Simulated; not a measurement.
# Ba2Cd2Ni2F2, r2SCAN: a self-consistent calculation at fixed positions

Program: an electronic-structure code (development build), plane waves with its own PAW datasets. The cell is a known structure type with other elements put in, at an estimated volume. It was generated, and needn't be a real material.

## Input

Lengths are in Å, energies in eV and positions fractional. Keys for the starting density, mixing and convergence are left out.

```yaml
crystal:
  lattice:
    - [4.245214, 0.0, 0.0]
    - [0.0, 4.245214, 0.0]
    - [0.0, 0.0, 9.029609]
  atoms:
    - { symbol: Ba, position: [0.25, 0.25, 0.35865] }
    - { symbol: Ba, position: [0.75, 0.75, 0.64135] }
    - { symbol: Cd, position: [0.25, 0.75, 0.0] }
    - { symbol: Cd, position: [0.75, 0.25, 0.0] }
    - { symbol: Ni, position: [0.25, 0.25, 0.81486] }
    - { symbol: Ni, position: [0.75, 0.75, 0.18514] }
    - { symbol: F, position: [0.25, 0.75, 0.5] }
    - { symbol: F, position: [0.75, 0.25, 0.5] }
kpoints:
  mp_grid: { grid: [4, 4, 2], shift: [0.5, 0.5, 0.0] }
magnetization:
  spin_polarized: false
scf:
  occupations: { method: fermi_dirac, width: 0.0142 }
  lower_state_search: "off"
hamiltonian:
  pseudopotentials: { kind: paw }
  xc: r2scan
basis:
  ecutwfc: 500
```

## Result

- Free energy: -41779.8637 eV per cell, -5222.4830 eV per atom (its zero depends on the PAW datasets)
- Energy extrapolated to zero smearing: -41779.8637 eV per cell
- Valence electrons: 110
- k-points at the start of the run: 6
- Spin: not polarised

Electrons near each atom are the smooth valence density's integral over a sphere (radii in Å: Ba 1.40, Cd 1.40, Ni 1.38, F 0.96). The spheres may overlap, only waves up to 11 Å⁻¹ are summed, and the values aren't ionic charges.

| Atom | Electrons |
|---|---|
| Ba 1 | 7.45 |
| Ba 2 | 7.45 |
| Cd 3 | 18.84 |
| Cd 4 | 18.84 |
| Ni 5 | 17.42 |
| Ni 6 | 17.42 |
| F 7 | 6.79 |
| F 8 | 6.79 |

Long-wave Fourier components of the smooth valence density, as its integral over the cell times exp(-iG·r), in electrons:

| h k l | d, Å | Re | Im |
|---|---|---|---|
| 0 0 1 | 9.030 | 27.3 | 0.00 |
| 0 0 2 | 4.515 | 21.5 | 0.00 |
| 0 1 1 | 3.842 | 20.0 | 0.00 |
| 0 1 -1 | 3.842 | -20.0 | 0.00 |
| 1 0 1 | 3.842 | 20.0 | 0.00 |
| 1 0 -1 | 3.842 | -20.0 | 0.00 |
| 0 1 2 | 3.093 | 27.4 | 0.00 |
| 0 1 -2 | 3.093 | -27.4 | 0.00 |
| 1 0 2 | 3.093 | 27.4 | 0.00 |
| 1 0 -2 | 3.093 | -27.4 | 0.00 |
| 0 0 3 | 3.010 | -3.90 | 0.00 |
| 1 1 0 | 3.002 | 3.81 | 0.00 |
| 1 -1 0 | 3.002 | -3.81 | 0.00 |
| 1 1 1 | 2.849 | 8.56 | 0.00 |

This state isn't known to be the ground state.
